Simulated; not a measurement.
# K4Na2, PBE: a self-consistent calculation at fixed positions

Program: an electronic-structure code (development build), plane waves with its own PAW datasets. The cell is a known structure type with other elements put in, at an estimated volume. It was generated, and needn't be a real material.

## Input

Lengths are in Å, energies in eV and positions fractional. Keys for the starting density, mixing and convergence are left out.

```yaml
crystal:
  lattice:
    - [4.444201, 0.0, 0.0]
    - [0.0, 4.444201, 0.0]
    - [0.0, 0.0, 9.067258]
  atoms:
    - { symbol: K, position: [0.0, 0.0, 0.0] }
    - { symbol: K, position: [0.5, 0.5, 0.0] }
    - { symbol: K, position: [0.5, 0.0, 0.63] }
    - { symbol: K, position: [0.0, 0.5, 0.37] }
    - { symbol: Na, position: [0.5, 0.0, 0.27] }
    - { symbol: Na, position: [0.0, 0.5, 0.73] }
kpoints:
  mp_grid: { grid: [4, 4, 2], shift: [0.5, 0.5, 0.5] }
magnetization:
  spin_polarized: false
scf:
  occupations: { method: methfessel_paxton, width: 0.0554 }
  lower_state_search: "off"
hamiltonian:
  pseudopotentials: { kind: paw }
  xc: pbe
basis:
  ecutwfc: 420
```

## Result

- Free energy: -9119.5169 eV per cell, -1519.9195 eV per atom (its zero depends on the PAW datasets)
- Energy extrapolated to zero smearing: -9119.5149 eV per cell
- Valence electrons: 54
- k-points at the start of the run: 3
- Spin: not polarised

Electrons near each atom are the smooth valence density's integral over a sphere (radii in Å: K 1.40, Na 1.40). The spheres may overlap, only waves up to 11 Å⁻¹ are summed, and the values aren't ionic charges.

| Atom | Electrons |
|---|---|
| K 1 | 7.95 |
| K 2 | 7.95 |
| K 3 | 7.90 |
| K 4 | 7.90 |
| Na 5 | 8.42 |
| Na 6 | 8.42 |

Long-wave Fourier components of the smooth valence density, as its integral over the cell times exp(-iG·r), in electrons:

| h k l | d, Å | Re | Im |
|---|---|---|---|
| 0 0 1 | 9.067 | 3.03 | 0.00 |
| 0 0 2 | 4.534 | -2.56 | 0.00 |
| 0 1 1 | 3.991 | 0.00 | -5.63 |
| 0 1 -1 | 3.991 | 0.00 | 5.63 |
| 1 0 1 | 3.991 | 0.00 | 5.63 |
| 1 0 -1 | 3.991 | 0.00 | -5.63 |
| 0 1 2 | 3.174 | 0.00 | -7.23 |
| 0 1 -2 | 3.174 | 0.00 | 7.23 |
| 1 0 2 | 3.174 | 0.00 | 7.23 |
| 1 0 -2 | 3.174 | 0.00 | -7.23 |
| 1 1 0 | 3.143 | -13.5 | 0.00 |
| 1 -1 0 | 3.143 | -13.5 | 0.00 |
| 0 0 3 | 3.022 | 22.7 | 0.00 |
| 1 1 1 | 2.969 | 18.3 | 0.00 |

This state isn't known to be the ground state.
